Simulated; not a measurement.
# GaTiFe2, PBE: a self-consistent calculation at fixed positions

Program: an electronic-structure code (development build), plane waves with its own PAW datasets. The cell is a known structure type with other elements put in, at an estimated volume, with no exact symmetry. It was generated, and needn't be a real material.

## Input

Lengths are in Å, energies in eV and positions fractional. Keys for the starting density, mixing and convergence are left out.

```yaml
crystal:
  lattice:
    - [0.056607, 3.065395, 2.866651]
    - [3.058834, 0.008552, 2.914706]
    - [3.050679, 3.105295, 0.016707]
  atoms:
    - { symbol: Ga, position: [0.998666, 0.016566, 0.9745] }
    - { symbol: Ti, position: [0.506726, 0.513774, 0.471997] }
    - { symbol: Fe, position: [0.225592, 0.261558, 0.247494], spin: 2.67, spin_axis: [0.0, 0.0, 1.0] }
    - { symbol: Fe, position: [0.737414, 0.731604, 0.755758], spin: 2.67, spin_axis: [0.94747, 0.0, 0.31984] }
kpoints:
  mp_grid: { grid: [5, 5, 5], shift: [0.0, 0.0, 0.5] }
magnetization:
  noncollinear: true
  spin_orbit: false
scf:
  occupations: { method: fermi_dirac }
hamiltonian:
  pseudopotentials: { kind: paw }
  xc: pbe
basis:
  ecutwfc: 420
```

## Result

The moments were held by a constraint that the input above leaves out: spin_locking {"lock_directions": true}.

- Free energy: -15244.7943 eV per cell, -3811.1986 eV per atom (its zero depends on the PAW datasets)
- Energy extrapolated to zero smearing: -15244.7303 eV per cell
- Valence electrons: 57
- k-points at the start of the run: 63
- Spin: spinor wavefunctions
- Total spin moment of the cell: about (0.5, 0.0, 0.7) μB

Electrons near each atom are the smooth valence density's integral over a sphere (radii in Å: Ga 1.40, Ti 1.40, Fe 1.40). The spheres may overlap, only waves up to 11 Å⁻¹ are summed, and the values aren't ionic charges. The spin moments are the program's own, under a smooth weight round each atom that overlaps its neighbours', so an atom can show some of a neighbour's spin and they needn't add up to the total.

| Atom | Electrons | Spin moment (x, y, z), μB |
|---|---|---|
| Ga 1 | 12.39 | -0.01, 0.00, -0.01 |
| Ti 2 | 11.13 | -0.11, 0.00, -0.16 |
| Fe 3 | 15.85 | -0.01, 0.00, 0.66 |
| Fe 4 | 15.84 | 0.60, 0.00, 0.19 |

Long-wave Fourier components of the smooth valence density, as the integral over the cell of the density times exp(-iG·r), in electrons:

| h k l | d, Å | Re | Im |
|---|---|---|---|
| 1 1 1 | 3.487 | 2.43 | 0.35 |
| 0 1 0 | 3.476 | -0.70 | -0.36 |
| 0 0 1 | 3.459 | 2.32 | 0.12 |
| 1 0 0 | 3.400 | 2.61 | 0.54 |
| 1 0 1 | 3.081 | -6.63 | 0.09 |
| 0 1 1 | 3.026 | -6.55 | 0.92 |
| 1 1 0 | 2.882 | -6.27 | -4.87 |
| 1 1 2 | 2.176 | 30.3 | 4.93 |
| 1 -1 0 | 2.142 | 30.0 | 2.72 |
| 0 1 -1 | 2.116 | 29.4 | -2.66 |
| 1 2 1 | 2.110 | 29.6 | 2.11 |
| 2 1 1 | 2.093 | 29.1 | 4.76 |
| 1 0 -1 | 2.064 | 28.9 | 0.03 |
| 1 0 2 | 1.853 | 0.67 | 0.68 |
